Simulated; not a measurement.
# K2La2Ti2O8, a composed functional: a self-consistent calculation at fixed positions

Program: an electronic-structure code (development build), plane waves with its own PAW datasets. The cell is a slab in vacuum. It was generated, and needn't be a real material.

## Input

Lengths are in Å, energies in eV and positions fractional. Keys for the starting density, mixing and convergence are left out.

```yaml
crystal:
  lattice:
    - [3.881382, 0.0, 0.0]
    - [0.170101, 13.620315, 0.0]
    - [0.0, 0.0, 19.23148426]
  atoms:
    - { symbol: K, position: [0.256124, 0.612648, 0.55801643] }
    - { symbol: K, position: [0.768363, 0.402134, 0.44649109] }
    - { symbol: La, position: [0.282192, 0.910149, 0.5491927] }
    - { symbol: La, position: [0.75114, 0.110518, 0.44849149] }
    - { symbol: Ti, position: [0.735518, 0.74107, 0.44842427] }
    - { symbol: Ti, position: [0.255525, 0.256415, 0.55500323] }
    - { symbol: O, position: [0.228347, 0.774421, 0.44900726] }
    - { symbol: O, position: [0.767433, 0.779309, 0.5439057] }
    - { symbol: O, position: [0.756599, 0.22888, 0.54740818] }
    - { symbol: O, position: [0.242488, 0.228933, 0.44555973] }
    - { symbol: O, position: [0.288868, 0.404323, 0.54806033] }
    - { symbol: O, position: [0.777846, 0.616731, 0.44985137] }
    - { symbol: O, position: [0.262187, 0.07097, 0.54514795] }
    - { symbol: O, position: [0.755817, 0.938027, 0.44198357] }
kpoints:
  mp_grid: { grid: [5, 2, 1], shift: [0.5, 0.5, 0.0] }
magnetization:
  spin_polarized: false
scf:
  occupations: { method: fermi_dirac }
  lower_state_search: "off"
hamiltonian:
  pseudopotentials: { kind: paw }
  xc: { exchange: { pbe: 0.48, slater: 0.52 }, correlation: pbe }
efield:
  axis: 3
  dipole_correction: true
  amplitude: -0.025
basis:
  ecutwfc: 420
```

## Result

- Free energy: -24654.3472 eV per cell, -1761.0248 eV per atom (its zero depends on the PAW datasets)
- Energy extrapolated to zero smearing: -24654.3449 eV per cell
- Valence electrons: 112
- k-points at the start of the run: 5
- Spin: not polarised

Electrons near each atom are the smooth valence density's integral over a sphere (radii in Å: K 1.40, La 1.40, Ti 1.40, O 0.95). The spheres may overlap, only waves up to 11 Å⁻¹ are summed, and the values aren't ionic charges.

| Atom | Electrons |
|---|---|
| K 1 | 7.83 |
| K 2 | 7.83 |
| La 3 | 8.22 |
| La 4 | 8.21 |
| Ti 5 | 12.04 |
| Ti 6 | 11.07 |
| O 7 | 5.62 |
| O 8 | 5.59 |
| O 9 | 5.63 |
| O 10 | 5.53 |
| O 11 | 5.46 |
| O 12 | 5.66 |
| O 13 | 5.56 |
| O 14 | 5.47 |

Long-wave Fourier components of the smooth valence density, as its integral over the cell times exp(-iG·r), in electrons:

| h k l | d, Å | Re | Im |
|---|---|---|---|
| 0 0 1 | 19.232 | -105 | -0.78 |
| 0 1 0 | 13.620 | 7.00 | -0.11 |
| 0 1 1 | 11.115 | -2.35 | -0.43 |
| 0 1 -1 | 11.115 | -10.8 | 0.54 |
| 0 0 2 | 9.616 | 84.8 | 1.31 |
| 0 1 2 | 7.855 | -2.62 | 0.83 |
| 0 1 -2 | 7.855 | 13.3 | -0.63 |
| 0 2 0 | 6.810 | -23.4 | -1.23 |
| 0 2 1 | 6.420 | 20.9 | 1.59 |
| 0 2 -1 | 6.420 | 23.3 | 0.67 |
| 0 0 3 | 6.410 | -56.3 | -1.42 |
| 0 1 3 | 5.800 | 7.13 | -0.89 |
| 0 1 -3 | 5.800 | -14.7 | 0.29 |
| 0 2 2 | 5.558 | -16.2 | -1.70 |

This state isn't known to be the ground state.
